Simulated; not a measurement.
# Au4H4Ce2, PBE: a self-consistent calculation at fixed positions

Program: an electronic-structure code (development build), plane waves with its own PAW datasets. The cell is disordered. It was generated, and needn't be a real material.

## Input

Lengths are in Å, energies in eV and positions fractional. Keys for the starting density, mixing and convergence are left out.

```yaml
crystal:
  lattice:
    - [5.696256, 0.413694, 0.230712]
    - [0.486278, 5.58616, 0.187992]
    - [0.386967, -0.432613, 5.539793]
  atoms:
    - { symbol: Au, position: [0.919624, 0.015692, 0.480285] }
    - { symbol: Au, position: [0.156514, 0.746585, 0.920094] }
    - { symbol: Au, position: [0.6347, 0.451599, 0.652679] }
    - { symbol: Au, position: [0.423623, 0.016049, 0.647667] }
    - { symbol: H, position: [0.742289, 0.910118, 0.775256] }
    - { symbol: H, position: [0.368247, 0.329038, 0.861165] }
    - { symbol: H, position: [0.444827, 0.226848, 0.064105] }
    - { symbol: H, position: [0.184045, 0.17957, 0.046808] }
    - { symbol: Ce, position: [0.63592, 0.730202, 0.153943] }
    - { symbol: Ce, position: [0.155555, 0.470409, 0.41756] }
kpoints:
  mp_grid: { grid: [3, 3, 3], shift: [0.5, 0.0, 0.0] }
magnetization:
  spin_polarized: false
scf:
  occupations: { method: fermi_dirac }
  lower_state_search: "off"
hamiltonian:
  pseudopotentials: { kind: paw }
  xc: pbe
basis:
  ecutwfc: 420
```

## Result

- Free energy: -65810.5126 eV per cell, -6581.0513 eV per atom (its zero depends on the PAW datasets)
- Energy extrapolated to zero smearing: -65810.2276 eV per cell
- Valence electrons: 104
- k-points at the start of the run: 14
- Spin: not polarised

Electrons near each atom are the smooth valence density's integral over a sphere (radii in Å: Au 1.40, H 0.66, Ce 1.40). The spheres may overlap, only waves up to 11 Å⁻¹ are summed, and the values aren't ionic charges.

| Atom | Electrons |
|---|---|
| Au 1 | 17.81 |
| Au 2 | 17.81 |
| Au 3 | 17.85 |
| Au 4 | 17.86 |
| H 5 | 0.58 |
| H 6 | 0.54 |
| H 7 | 0.55 |
| H 8 | 0.52 |
| Ce 9 | 9.28 |
| Ce 10 | 9.30 |

Long-wave Fourier components of the smooth valence density, as its integral over the cell times exp(-iG·r), in electrons:

| h k l | d, Å | Re | Im |
|---|---|---|---|
| 1 0 0 | 5.607 | -3.81 | -2.58 |
| 0 0 1 | 5.532 | -21.3 | 21.7 |
| 0 1 0 | 5.530 | 7.81 | 13.2 |
| 1 1 0 | 4.308 | 13.3 | 2.50 |
| 1 0 1 | 4.177 | 5.05 | -27.6 |
| 0 1 -1 | 4.024 | -11.6 | 18.0 |
| 0 1 1 | 3.806 | -7.69 | 21.8 |
| 1 0 -1 | 3.736 | -2.18 | 0.84 |
| 1 -1 0 | 3.648 | -1.44 | -10.8 |
| 1 1 1 | 3.471 | 2.78 | 10.9 |
| 1 1 -1 | 3.331 | -5.29 | -4.39 |
| 1 -1 1 | 3.211 | 12.0 | -17.5 |
| 1 -1 -1 | 2.903 | -30.3 | 6.64 |
| 2 0 0 | 2.804 | 3.91 | -10.1 |

This state isn't known to be the ground state.
